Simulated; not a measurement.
# Cd6Ho2, r2SCAN: a self-consistent calculation at fixed positions

Program: an electronic-structure code (development build), plane waves with its own PAW datasets. The cell is a known structure type with other elements put in, then strained and with its atoms displaced. It was generated, and needn't be a real material.

## Input

Lengths are in Å, energies in eV and positions fractional. Keys for the starting density, mixing and convergence are left out.

```yaml
crystal:
  lattice:
    - [3.634411, 5.372765, 0.003375]
    - [3.621794, -5.364199, -0.012802]
    - [0.006299, -0.007338, -4.853226]
  atoms:
    - { symbol: Cd, position: [0.328282, 0.127448, 0.73112] }
    - { symbol: Cd, position: [0.653064, 0.81973, 0.223478] }
    - { symbol: Cd, position: [0.131303, 0.335371, 0.215289] }
    - { symbol: Cd, position: [0.855787, 0.669456, 0.689609] }
    - { symbol: Ho, position: [0.388989, 0.6256, 0.751006], spin: 4.0 }
    - { symbol: Ho, position: [0.590673, 0.386718, 0.24383], spin: 4.0 }
    - { symbol: Cd, position: [0.83974, 0.174441, 0.762172] }
    - { symbol: Cd, position: [0.179257, 0.830182, 0.210584] }
kpoints:
  mp_grid: { grid: [3, 3, 4], shift: [0.0, 0.0, 0.5] }
magnetization:
  spin_polarized: true
scf:
  occupations: { method: fermi_dirac }
hamiltonian:
  pseudopotentials: { kind: paw }
  xc: r2scan
basis:
  ecutwfc: 500
```

## Result

- Free energy: -72274.0211 eV per cell, -9034.2526 eV per atom (its zero depends on the PAW datasets)
- Energy extrapolated to zero smearing: -72273.8985 eV per cell
- Valence electrons: 162
- k-points at the start of the run: 18
- Spin: collinear
- Total spin moment of the cell: about 7.8 μB

Electrons near each atom are the smooth valence density's integral over a sphere (radii in Å: Cd 1.40, Ho 1.40). The spheres may overlap, only waves up to 11 Å⁻¹ are summed, and the values aren't ionic charges. The spin moments are the program's own, from other spheres that don't overlap.

| Atom | Electrons | Spin moment, μB |
|---|---|---|
| Cd 1 | 18.82 | 0.01 |
| Cd 2 | 18.92 | 0.01 |
| Cd 3 | 18.84 | 0.01 |
| Cd 4 | 18.83 | 0.00 |
| Ho 5 | 18.89 | 3.77 |
| Ho 6 | 18.93 | 3.75 |
| Cd 7 | 18.70 | 0.00 |
| Cd 8 | 18.74 | 0.00 |

Long-wave Fourier components of the smooth valence density, as its integral over the cell times exp(-iG·r), in electrons:

| h k l | d, Å | Re | Im |
|---|---|---|---|
| 1 0 0 | 6.019 | -7.80 | -3.09 |
| 0 1 0 | 6.005 | -7.80 | 4.43 |
| 1 -1 0 | 5.369 | 13.4 | 0.67 |
| 0 0 1 | 4.853 | 4.42 | -0.19 |
| 0 1 1 | 3.782 | 7.72 | 3.31 |
| 1 0 1 | 3.779 | -4.82 | -2.39 |
| 1 0 -1 | 3.777 | 4.43 | -8.42 |
| 0 1 -1 | 3.768 | -2.30 | -7.84 |
| 1 1 0 | 3.628 | 1.01 | -8.97 |
| 1 -1 -1 | 3.606 | -2.98 | 13.4 |
| 1 -1 1 | 3.595 | -3.21 | 5.89 |
| 2 -1 0 | 3.213 | -17.7 | 8.86 |
| 1 -2 0 | 3.207 | -14.3 | -6.45 |
| 2 0 0 | 3.009 | -22.8 | 0.96 |

This state isn't known to be the ground state. An open f shell has many self-consistent states, and a run often ends in a higher one.
